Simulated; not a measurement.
# Tm4Co4Ge4, r2SCAN: a self-consistent calculation at fixed positions

Program: an electronic-structure code (development build), plane waves with its own PAW datasets. The cell is a known structure type with other elements put in, then strained and with its atoms displaced. It was generated, and needn't be a real material.

## Input

Lengths are in Å, energies in eV and positions fractional. Keys for the starting density, mixing and convergence are left out.

```yaml
crystal:
  lattice:
    - [7.107516, 0.004287, 0.048001]
    - [0.002696, 4.445133, 0.035788]
    - [0.051474, 0.061024, 7.577724]
  atoms:
    - { symbol: Tm, position: [0.005626, 0.246634, 0.683575] }
    - { symbol: Tm, position: [0.503804, 0.751124, 0.189358] }
    - { symbol: Tm, position: [0.507849, 0.252536, 0.815312] }
    - { symbol: Tm, position: [0.994943, 0.747151, 0.313091] }
    - { symbol: Co, position: [0.34947, 0.264535, 0.447418] }
    - { symbol: Co, position: [0.158344, 0.745639, 0.946153] }
    - { symbol: Co, position: [0.855491, 0.256381, 0.056378] }
    - { symbol: Co, position: [0.658825, 0.758417, 0.55129] }
    - { symbol: Ge, position: [0.208809, 0.247363, 0.119104] }
    - { symbol: Ge, position: [0.28793, 0.756998, 0.614261] }
    - { symbol: Ge, position: [0.709638, 0.258764, 0.379758] }
    - { symbol: Ge, position: [0.781997, 0.745051, 0.884657] }
kpoints:
  mp_grid: { grid: [3, 4, 3], shift: [0.0, 0.5, 0.0] }
magnetization:
  spin_polarized: false
scf:
  occupations: { method: fermi_dirac }
  lower_state_search: standard
hamiltonian:
  pseudopotentials: { kind: paw }
  xc: r2scan
basis:
  ecutwfc: 500
```

## Result

- Free energy: -89429.4005 eV per cell, -7452.4500 eV per atom (its zero depends on the PAW datasets)
- Energy extrapolated to zero smearing: -89428.6493 eV per cell
- Valence electrons: 216
- k-points at the start of the run: 18
- Spin: not polarised

Electrons near each atom are the smooth valence density's integral over a sphere (radii in Å: Tm 1.40, Co 1.39, Ge 1.40). The spheres may overlap, only waves up to 11 Å⁻¹ are summed, and the values aren't ionic charges.

| Atom | Electrons |
|---|---|
| Tm 1 | 20.85 |
| Tm 2 | 20.84 |
| Tm 3 | 20.84 |
| Tm 4 | 20.86 |
| Co 5 | 16.48 |
| Co 6 | 16.43 |
| Co 7 | 16.47 |
| Co 8 | 16.46 |
| Ge 9 | 13.03 |
| Ge 10 | 13.02 |
| Ge 11 | 13.05 |
| Ge 12 | 13.00 |

Long-wave Fourier components of the smooth valence density, as its integral over the cell times exp(-iG·r), in electrons:

| h k l | d, Å | Re | Im |
|---|---|---|---|
| 0 0 1 | 7.577 | -0.65 | -1.38 |
| 1 0 0 | 7.107 | 0.13 | 1.26 |
| 1 0 1 | 5.219 | 11.7 | -0.46 |
| 1 0 -1 | 5.149 | 9.58 | 0.45 |
| 0 1 0 | 4.445 | -1.97 | 0.08 |
| 0 1 1 | 3.861 | 17.0 | 1.14 |
| 0 1 -1 | 3.807 | -17.9 | -1.60 |
| 0 0 2 | 3.788 | -1.19 | 0.09 |
| 1 1 0 | 3.770 | -1.11 | -0.94 |
| 1 -1 0 | 3.767 | 1.16 | 0.83 |
| 2 0 0 | 3.554 | 12.0 | -2.73 |
| 1 1 1 | 3.404 | 11.0 | -0.93 |
| 1 -1 -1 | 3.382 | -13.4 | 0.34 |
| 1 -1 1 | 3.364 | -12.8 | -0.71 |

This state isn't known to be the ground state.
